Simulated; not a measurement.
# H8N4Na4, PBE: a self-consistent calculation at fixed positions

Program: an electronic-structure code (development build), plane waves with its own PAW datasets. The cell is strained, with displaced atoms. It was generated, and needn't be a real material.

## Input

Lengths are in Å, energies in eV and positions fractional. Keys for the starting density, mixing and convergence are left out.

```yaml
crystal:
  lattice:
    - [-4.476636, 0.068984, 3.990713]
    - [4.440935, -0.035408, 3.951079]
    - [-0.078836, 5.214874, 3.992672]
  atoms:
    - { symbol: H, position: [0.332645, 0.416542, 0.875553] }
    - { symbol: H, position: [0.299632, 0.230404, 0.109912] }
    - { symbol: H, position: [0.598983, 0.682931, 0.105949] }
    - { symbol: H, position: [0.784637, 0.702852, 0.875852] }
    - { symbol: H, position: [0.425608, 0.841415, 0.608074] }
    - { symbol: H, position: [0.439335, 0.018946, 0.399944] }
    - { symbol: H, position: [0.154069, 0.572363, 0.397417] }
    - { symbol: H, position: [0.966858, 0.54213, 0.620213] }
    - { symbol: "N", position: [0.238182, 0.236524, 0.991267] }
    - { symbol: "N", position: [0.755797, 0.758154, 0.996642] }
    - { symbol: "N", position: [0.515883, 0.015945, 0.497512] }
    - { symbol: "N", position: [0.994965, 0.492693, 0.496202] }
    - { symbol: Na, position: [0.854823, 0.864625, 0.29816] }
    - { symbol: Na, position: [0.14653, 0.143344, 0.696681] }
    - { symbol: Na, position: [0.897113, 0.400462, 0.204655] }
    - { symbol: Na, position: [0.594743, 0.109866, 0.798878] }
kpoints:
  mp_grid: { grid: [4, 4, 4], shift: [0.5, 0.5, 0.0] }
magnetization:
  spin_polarized: false
scf:
  occupations: { method: fermi_dirac }
  lower_state_search: "off"
hamiltonian:
  pseudopotentials: { kind: paw }
  xc: pbe
basis:
  ecutwfc: 420
```

## Result

- Free energy: -7610.2049 eV per cell, -475.6378 eV per atom (its zero depends on the PAW datasets)
- Energy extrapolated to zero smearing: -7610.2049 eV per cell
- Valence electrons: 64
- k-points at the start of the run: 32
- Spin: not polarised

Electrons near each atom are the smooth valence density's integral over a sphere (radii in Å: H 0.66, N 1.02, Na 1.40). The spheres may overlap, only waves up to 11 Å⁻¹ are summed, and the values aren't ionic charges.

| Atom | Electrons |
|---|---|
| H 1 | 1.12 |
| H 2 | 1.05 |
| H 3 | 1.43 |
| H 4 | 1.15 |
| H 5 | 1.19 |
| H 6 | 1.17 |
| H 7 | 1.42 |
| H 8 | 1.17 |
| N 9 | 5.36 |
| N 10 | 5.55 |
| N 11 | 5.46 |
| N 12 | 5.55 |
| Na 13 | 8.38 |
| Na 14 | 8.38 |
| Na 15 | 8.38 |
| Na 16 | 8.39 |

Long-wave Fourier components of the smooth valence density, as its integral over the cell times exp(-iG·r), in electrons:

| h k l | d, Å | Re | Im |
|---|---|---|---|
| 1 0 1 | 5.217 | 8.46 | -8.80 |
| 0 0 1 | 5.197 | -0.43 | 0.26 |
| 0 1 0 | 5.154 | 9.11 | -9.24 |
| 1 0 0 | 5.120 | 8.70 | 8.56 |
| 0 1 1 | 5.113 | 8.25 | 8.50 |
| 1 -1 0 | 4.458 | -0.01 | -0.39 |
| 1 1 1 | 3.971 | -0.03 | -0.80 |
| 1 -1 1 | 3.423 | 12.1 | 0.13 |
| 1 -1 -1 | 3.345 | 9.73 | -0.83 |
| 1 1 2 | 3.168 | -27.0 | -0.58 |
| 1 1 0 | 3.143 | -24.6 | 0.27 |
| 1 0 2 | 3.024 | -12.3 | -12.4 |
| 0 1 -1 | 3.000 | -12.3 | -11.4 |
| 2 0 1 | 2.978 | 9.64 | 0.44 |

This state isn't known to be the ground state.
